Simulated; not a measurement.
# Tl4S4, HSE06: a self-consistent calculation at fixed positions

Program: an electronic-structure code (development build), plane waves with its own PAW datasets. The cell is strained, with displaced atoms. It was generated, and needn't be a real material.

## Input

Lengths are in Å, energies in eV and positions fractional. Keys for the starting density, mixing and convergence are left out.

```yaml
crystal:
  lattice:
    - [-3.906308, 3.848321, 3.368983]
    - [3.888768, -3.885472, 3.391438]
    - [3.910846, 3.89001, -3.411522]
  atoms:
    - { symbol: Tl, position: [0.7738, 0.270184, 0.509102] }
    - { symbol: Tl, position: [0.244105, 0.738837, 0.480548] }
    - { symbol: Tl, position: [0.259541, 0.255534, 0.024209] }
    - { symbol: Tl, position: [0.758099, 0.73894, 0.978555] }
    - { symbol: S, position: [0.664296, 0.16861, 0.873476] }
    - { symbol: S, position: [0.188383, 0.34269, 0.505363] }
    - { symbol: S, position: [0.338302, 0.815066, 0.126416] }
    - { symbol: S, position: [0.796708, 0.672178, 0.494548] }
kpoints:
  mp_grid: { grid: [2, 2, 2], shift: [0, 0, 0] }
magnetization:
  spin_polarized: false
scf:
  occupations: { method: cold, width: 0.0131 }
hamiltonian:
  pseudopotentials: { kind: paw }
  xc: hse06
basis:
  ecutwfc: 420
```

## Result

The hybrid ran on the mesh above. Its free energy and density were then corrected to a 4×4×4 mesh, by adding the change that a PBE run showed between the two meshes.

- Free energy: -49402.0439 eV per cell, -6175.2555 eV per atom (its zero depends on the PAW datasets)
- Valence electrons: 76
- k-points at the start of the run: 8
- Spin: not polarised

Electrons near each atom are the smooth valence density's integral over a sphere (radii in Å: Tl 1.40, S 1.32). The spheres may overlap, only waves up to 11 Å⁻¹ are summed, and the values aren't ionic charges.

| Atom | Electrons |
|---|---|
| Tl 1 | 11.24 |
| Tl 2 | 11.25 |
| Tl 3 | 11.16 |
| Tl 4 | 11.16 |
| S 5 | 5.16 |
| S 6 | 5.29 |
| S 7 | 5.17 |
| S 8 | 5.20 |

Long-wave Fourier components of the smooth valence density, as its integral over the cell times exp(-iG·r), in electrons:

| h k l | d, Å | Re | Im |
|---|---|---|---|
| 0 0 1 | 5.496 | -2.80 | -0.84 |
| 1 -1 0 | 5.490 | -3.36 | 0.18 |
| 1 0 -1 | 5.121 | 1.65 | -0.31 |
| 0 1 -1 | 5.119 | 3.41 | -0.36 |
| 0 1 0 | 5.095 | -3.60 | 0.47 |
| 1 0 0 | 5.063 | 0.08 | 0.10 |
| 1 -1 -1 | 3.900 | 24.0 | -2.19 |
| 1 -1 1 | 3.869 | 24.7 | -1.50 |
| 1 1 -1 | 3.380 | -18.1 | 2.51 |
| 1 0 -2 | 3.109 | 9.89 | 0.05 |
| 0 1 -2 | 3.101 | -3.15 | -0.14 |
| 1 -2 0 | 3.095 | -7.41 | -0.42 |
| 2 -1 -1 | 3.094 | -3.57 | -0.99 |
| 1 -2 1 | 3.093 | 8.10 | 0.46 |

This state isn't known to be the ground state.
